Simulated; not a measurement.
# LiBr, PBE with spin-orbit coupling: a self-consistent calculation at fixed positions

Program: an electronic-structure code (development build), plane waves with its own PAW datasets. The cell matches entry 9008664 of the Crystallography Open Database, at 0.973 times its volume per atom.

## Input

Lengths are in Å, energies in eV and positions fractional. Keys for the starting density, mixing and convergence are left out.

```yaml
crystal:
  lattice:
    - [0.0, 2.72525, 2.72525]
    - [2.72525, 0.0, 2.72525]
    - [2.72525, 2.72525, 0.0]
  atoms:
    - { symbol: Li, position: [0.0, 0.0, 0.0] }
    - { symbol: Br, position: [0.5, 0.5, 0.5] }
kpoints:
  mp_grid: { grid: [6, 6, 6], shift: [0.0, 0.0, 0.0] }
magnetization:
  noncollinear: true
  spin_orbit: true
scf:
  occupations: { method: fermi_dirac }
hamiltonian:
  pseudopotentials: { kind: paw_fr }
  xc: pbe
basis:
  ecutwfc: 420
```

## Result

- Free energy: -2991.3123 eV per cell, -1495.6561 eV per atom (its zero depends on the PAW datasets)
- Energy extrapolated to zero smearing: -2991.3123 eV per cell
- Valence electrons: 10
- k-points at the start of the run: 16
- Spin: spinor wavefunctions, with every site's spin moment under 0.01 μB

Electrons near each atom are the smooth valence density's integral over a sphere (radii in Å: Li 1.40, Br 1.40). The spheres may overlap, only waves up to 11 Å⁻¹ are summed, and the values aren't ionic charges.

| Atom | Electrons |
|---|---|
| Li 1 | 2.57 |
| Br 2 | 6.14 |

Long-wave Fourier components of the smooth valence density, as its integral over the cell times exp(-iG·r), in electrons:

| h k l | d, Å | Re | Im |
|---|---|---|---|
| 0 0 1 | 3.147 | -1.30 | 0.00 |
| 0 1 0 | 3.147 | -1.30 | 0.00 |
| 1 0 0 | 3.147 | -1.30 | 0.00 |
| 1 1 1 | 3.147 | -1.30 | 0.00 |
| 0 1 1 | 2.725 | 4.08 | 0.00 |
| 1 0 1 | 2.725 | 4.08 | 0.00 |
| 1 1 0 | 2.725 | 4.08 | 0.00 |
| 0 1 -1 | 1.927 | 2.05 | 0.00 |
| 1 0 -1 | 1.927 | 2.05 | 0.00 |
| 1 1 2 | 1.927 | 2.05 | 0.00 |
| 1 2 1 | 1.927 | 2.05 | 0.00 |
| 1 -1 0 | 1.927 | 2.05 | 0.00 |
| 2 1 1 | 1.927 | 2.05 | 0.00 |
| 0 1 2 | 1.643 | 1.27 | 0.00 |

This state isn't known to be the ground state.
